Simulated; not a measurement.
# MnFe2Ge, PBE with spin-orbit coupling: a self-consistent calculation at fixed positions

Program: an electronic-structure code (development build), plane waves with its own PAW datasets. The cell is a known structure type with other elements put in, at an estimated volume, with no exact symmetry. It was generated, and needn't be a real material.

## Input

Lengths are in Å, energies in eV and positions fractional. Keys for the starting density, mixing and convergence are left out.

```yaml
crystal:
  lattice:
    - [3.71162686, 0.03701202, -0.11048261]
    - [-0.02349766, 3.76753748, -0.00603282]
    - [-0.07349514, -0.06349869, 3.60865259]
  atoms:
    - { symbol: Mn, position: [0.000430947, 0.001627162, 0.013997009], spin: 3.31, spin_axis: [0.0, 0.0, 1.0] }
    - { symbol: Fe, position: [0.996476853, 0.49730247, 0.470861993], spin: 2.94, spin_axis: [0.86603, 0.0, 0.5] }
    - { symbol: Fe, position: [0.500988755, 0.018215335, 0.495266165], spin: 2.94, spin_axis: [0.86603, 0.0, -0.5] }
    - { symbol: Ge, position: [0.500923569, 0.514891298, 0.999894699] }
kpoints:
  mp_grid: { grid: [5, 5, 5], shift: [0.0, 0.0, 0.0] }
magnetization:
  noncollinear: true
  spin_orbit: true
scf:
  occupations: { method: fermi_dirac, width: 0.1002 }
hamiltonian:
  pseudopotentials: { kind: paw_fr }
  xc: pbe
basis:
  ecutwfc: 420
```

## Result

The moments were held by a constraint that the input above leaves out: spin_locking {"lock_directions": true}.

- Free energy: -17155.4729 eV per cell, -4288.8682 eV per atom (its zero depends on the PAW datasets)
- Energy extrapolated to zero smearing: -17155.3987 eV per cell
- Valence electrons: 61
- k-points at the start of the run: 125
- Spin: spinor wavefunctions
- Total spin moment of the cell: about (3.1, 0.0, 2.6) μB

Electrons near each atom are the smooth valence density's integral over a sphere (radii in Å: Mn 1.40, Fe 1.40, Ge 1.40). The spheres may overlap, only waves up to 11 Å⁻¹ are summed, and the values aren't ionic charges. The spin moments are the program's own, under a smooth weight round each atom that overlaps its neighbours', so an atom can show some of a neighbour's spin and they needn't add up to the total.

| Atom | Electrons | Spin moment (x, y, z), μB |
|---|---|---|
| Mn 1 | 14.73 | 0.02, 0.00, 2.50 |
| Fe 2 | 15.90 | 1.44, 0.00, 0.85 |
| Fe 3 | 15.88 | 1.58, 0.00, -0.88 |
| Ge 4 | 13.35 | -0.01, 0.00, -0.01 |

Long-wave Fourier components of the smooth valence density, as the integral over the cell of the density times exp(-iG·r), in electrons:

| h k l | d, Å | Re | Im |
|---|---|---|---|
| 0 1 0 | 3.767 | 0.88 | -0.79 |
| 1 0 0 | 3.709 | 0.93 | 0.40 |
| 0 0 1 | 3.605 | -2.85 | -3.70 |
| 1 0 -1 | 2.652 | 0.66 | 2.22 |
| 1 1 0 | 2.647 | -2.56 | -0.16 |
| 1 -1 0 | 2.639 | -2.57 | -0.34 |
| 0 1 -1 | 2.629 | 0.55 | 1.36 |
| 0 1 1 | 2.580 | 0.37 | 2.86 |
| 1 0 1 | 2.522 | 0.69 | -2.66 |
| 1 1 -1 | 2.185 | 33.9 | -2.84 |
| 1 -1 -1 | 2.153 | 33.4 | 0.55 |
| 1 -1 1 | 2.107 | 32.7 | 2.90 |
| 1 1 1 | 2.085 | 32.3 | -0.39 |
| 0 2 0 | 1.883 | 29.3 | -2.95 |
